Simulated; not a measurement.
# Mo2Rh6, PBE: a self-consistent calculation at fixed positions

Program: an electronic-structure code (development build), plane waves with its own PAW datasets. The cell is disordered. It was generated, and needn't be a real material.

## Input

Lengths are in Å, energies in eV and positions fractional. Keys for the starting density, mixing and convergence are left out.

```yaml
crystal:
  lattice:
    - [4.481044, -0.280196, -0.730398]
    - [-1.537027, 5.150762, -0.135874]
    - [-0.884162, 0.575998, 5.205518]
  atoms:
    - { symbol: Mo, position: [0.418993, 0.277407, 0.555894] }
    - { symbol: Mo, position: [0.494363, 0.763101, 0.887081] }
    - { symbol: Rh, position: [0.549252, 0.313249, 0.049242] }
    - { symbol: Rh, position: [0.894796, 0.687806, 0.702836] }
    - { symbol: Rh, position: [0.083185, 0.960706, 0.139719] }
    - { symbol: Rh, position: [0.139562, 0.521437, 0.170453] }
    - { symbol: Rh, position: [0.639069, 0.978959, 0.392648] }
    - { symbol: Rh, position: [0.994099, 0.265646, 0.764721] }
kpoints:
  mp_grid: { grid: [5, 4, 4], shift: [0.5, 0.0, 0.5] }
magnetization:
  spin_polarized: false
scf:
  occupations: { method: fermi_dirac }
  lower_state_search: "off"
hamiltonian:
  pseudopotentials: { kind: paw }
  xc: pbe
basis:
  ecutwfc: 420
```

## Result

- Free energy: -48324.9572 eV per cell, -6040.6197 eV per atom (its zero depends on the PAW datasets)
- Energy extrapolated to zero smearing: -48324.8191 eV per cell
- Valence electrons: 130
- k-points at the start of the run: 40
- Spin: not polarised

Electrons near each atom are the smooth valence density's integral over a sphere (radii in Å: Mo 1.40, Rh 1.40). The spheres may overlap, only waves up to 11 Å⁻¹ are summed, and the values aren't ionic charges.

| Atom | Electrons |
|---|---|
| Mo 1 | 13.00 |
| Mo 2 | 12.90 |
| Rh 3 | 16.84 |
| Rh 4 | 16.81 |
| Rh 5 | 16.80 |
| Rh 6 | 16.73 |
| Rh 7 | 16.76 |
| Rh 8 | 16.97 |

Long-wave Fourier components of the smooth valence density, as its integral over the cell times exp(-iG·r), in electrons:

| h k l | d, Å | Re | Im |
|---|---|---|---|
| 0 1 0 | 5.062 | 0.47 | -6.73 |
| 0 0 1 | 5.017 | 13.5 | 2.14 |
| 1 0 0 | 4.079 | 3.63 | 0.77 |
| 1 -1 0 | 3.817 | 0.66 | 0.22 |
| 1 0 -1 | 3.780 | 16.7 | -16.9 |
| 1 -1 -1 | 3.602 | 0.95 | -10.7 |
| 0 1 1 | 3.596 | -9.09 | -8.72 |
| 0 1 -1 | 3.531 | -8.66 | 11.7 |
| 1 1 0 | 2.777 | -8.47 | 14.6 |
| 1 0 1 | 2.777 | -6.16 | -3.28 |
| 1 -1 1 | 2.676 | 0.07 | 2.90 |
| 1 1 -1 | 2.664 | 0.64 | 0.49 |
| 1 -2 0 | 2.538 | 8.84 | 4.51 |
| 0 2 0 | 2.531 | -8.31 | 9.14 |

This state isn't known to be the ground state.
